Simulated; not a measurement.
# Se2Ge2Lu2, r2SCAN: a self-consistent calculation at fixed positions

Program: an electronic-structure code (development build), plane waves with its own PAW datasets. The cell is a known structure type with other elements put in, then strained and with its atoms displaced. It was generated, and needn't be a real material.

## Input

Lengths are in Å, energies in eV and positions fractional. Keys for the starting density, mixing and convergence are left out.

```yaml
crystal:
  lattice:
    - [3.796923, -0.004456, -0.016328]
    - [-0.004456, 3.834063, -0.012987]
    - [-0.036284, -0.028861, 8.423115]
  atoms:
    - { symbol: Se, position: [9.7e-05, 0.522952, 0.614384] }
    - { symbol: Se, position: [0.502368, 0.003594, 0.372552] }
    - { symbol: Ge, position: [0.032776, 0.999156, 0.986984] }
    - { symbol: Ge, position: [0.477696, 0.45624, 0.016392] }
    - { symbol: Lu, position: [0.07364, 0.57196, 0.265804] }
    - { symbol: Lu, position: [0.467567, 0.001616, 0.733093] }
kpoints:
  mp_grid: { grid: [5, 5, 2], shift: [0.5, 0.0, 0.5] }
magnetization:
  spin_polarized: false
scf:
  occupations: { method: fermi_dirac }
  lower_state_search: "off"
hamiltonian:
  pseudopotentials: { kind: paw }
  xc: r2scan
basis:
  ecutwfc: 500
```

## Result

- Free energy: -49055.9008 eV per cell, -8175.9835 eV per atom (its zero depends on the PAW datasets)
- Energy extrapolated to zero smearing: -49055.8702 eV per cell
- Valence electrons: 110
- k-points at the start of the run: 25
- Spin: not polarised

Electrons near each atom are the smooth valence density's integral over a sphere (radii in Å: Se 1.40, Ge 1.40, Lu 1.40). The spheres may overlap, only waves up to 11 Å⁻¹ are summed, and the values aren't ionic charges.

| Atom | Electrons |
|---|---|
| Se 1 | 15.18 |
| Se 2 | 15.24 |
| Ge 3 | 13.09 |
| Ge 4 | 13.07 |
| Lu 5 | 23.04 |
| Lu 6 | 22.91 |

Long-wave Fourier components of the smooth valence density, as its integral over the cell times exp(-iG·r), in electrons:

| h k l | d, Å | Re | Im |
|---|---|---|---|
| 0 0 1 | 8.423 | -0.47 | -1.20 |
| 0 0 2 | 4.211 | -15.8 | -0.63 |
| 0 1 0 | 3.834 | 2.48 | 6.92 |
| 1 0 0 | 3.797 | -1.73 | -16.2 |
| 0 1 -1 | 3.498 | -6.01 | -25.4 |
| 0 1 1 | 3.481 | 7.38 | 15.9 |
| 1 0 -1 | 3.473 | 3.88 | 13.7 |
| 1 0 1 | 3.450 | -4.85 | -18.6 |
| 0 1 -2 | 2.845 | -2.65 | -27.2 |
| 1 0 -2 | 2.832 | 2.38 | 18.6 |
| 0 1 2 | 2.825 | -3.09 | 8.65 |
| 1 0 2 | 2.808 | 3.63 | -3.76 |
| 0 0 3 | 2.808 | 41.2 | 1.21 |
| 1 -1 0 | 2.701 | -34.2 | -7.92 |

This state isn't known to be the ground state.
